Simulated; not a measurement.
# Zn2Ga2Se4, a composed functional: a self-consistent calculation at fixed positions

Program: an electronic-structure code (development build), plane waves with its own PAW datasets. The cell is a known structure type with other elements put in, then strained and with its atoms displaced. It was generated, and needn't be a real material.

## Input

Lengths are in Å, energies in eV and positions fractional. Keys for the starting density, mixing and convergence are left out.

```yaml
crystal:
  lattice:
    - [0.032428, 0.064654, 5.943963]
    - [3.728212, -3.662564, 2.95176]
    - [3.728326, 3.695106, -2.911065]
  atoms:
    - { symbol: Zn, position: [0.261562, 0.001482, 0.97892] }
    - { symbol: Zn, position: [0.766402, 0.00269, 0.003976] }
    - { symbol: Ga, position: [0.727952, 0.517108, 0.496716] }
    - { symbol: Ga, position: [0.242963, 0.505024, 0.487119] }
    - { symbol: Se, position: [0.645958, 0.500628, 0.790056] }
    - { symbol: Se, position: [0.132213, 0.206857, 0.491243] }
    - { symbol: Se, position: [0.372191, 0.468278, 0.193767] }
    - { symbol: Se, position: [0.804577, 0.82515, 0.487488] }
kpoints:
  mp_grid: { grid: [4, 4, 4], shift: [0.0, 0.5, 0.0] }
magnetization:
  spin_polarized: false
scf:
  occupations: { method: fermi_dirac, width: 0.0259 }
  lower_state_search: "off"
hamiltonian:
  pseudopotentials: { kind: paw }
  xc: { exchange: { rpbe: 0.59, b88: 0.41 }, correlation: pbe }
basis:
  ecutwfc: 420
```

## Result

- Free energy: -36139.1242 eV per cell, -4517.3905 eV per atom (its zero depends on the PAW datasets)
- Energy extrapolated to zero smearing: -36139.1210 eV per cell
- Valence electrons: 114
- k-points at the start of the run: 32
- Spin: not polarised

Electrons near each atom are the smooth valence density's integral over a sphere (radii in Å: Zn 1.40, Ga 1.40, Se 1.40). The spheres may overlap, only waves up to 11 Å⁻¹ are summed, and the values aren't ionic charges.

| Atom | Electrons |
|---|---|
| Zn 1 | 10.83 |
| Zn 2 | 10.82 |
| Ga 3 | 13.42 |
| Ga 4 | 12.91 |
| Se 5 | 15.48 |
| Se 6 | 15.34 |
| Se 7 | 15.44 |
| Se 8 | 15.32 |

Long-wave Fourier components of the smooth valence density, as its integral over the cell times exp(-iG·r), in electrons:

| h k l | d, Å | Re | Im |
|---|---|---|---|
| 0 0 1 | 5.282 | -21.2 | -1.46 |
| 0 1 0 | 5.237 | -19.1 | -2.43 |
| 1 0 0 | 4.689 | -4.65 | 3.62 |
| 1 1 0 | 4.672 | -0.40 | -1.03 |
| 1 0 -1 | 4.623 | 0.56 | -3.14 |
| 1 1 -1 | 4.590 | -2.31 | 0.90 |
| 0 1 1 | 3.728 | 20.4 | -0.71 |
| 0 1 -1 | 3.710 | 24.5 | -2.30 |
| 2 1 -1 | 2.971 | 8.83 | 6.37 |
| 1 1 1 | 2.938 | 35.6 | 4.05 |
| 1 0 1 | 2.938 | -28.4 | -2.77 |
| 1 -1 0 | 2.910 | 37.2 | 4.04 |
| 1 -1 -1 | 2.898 | -32.8 | -2.97 |
| 1 2 0 | 2.898 | -29.9 | -1.44 |

This state isn't known to be the ground state.
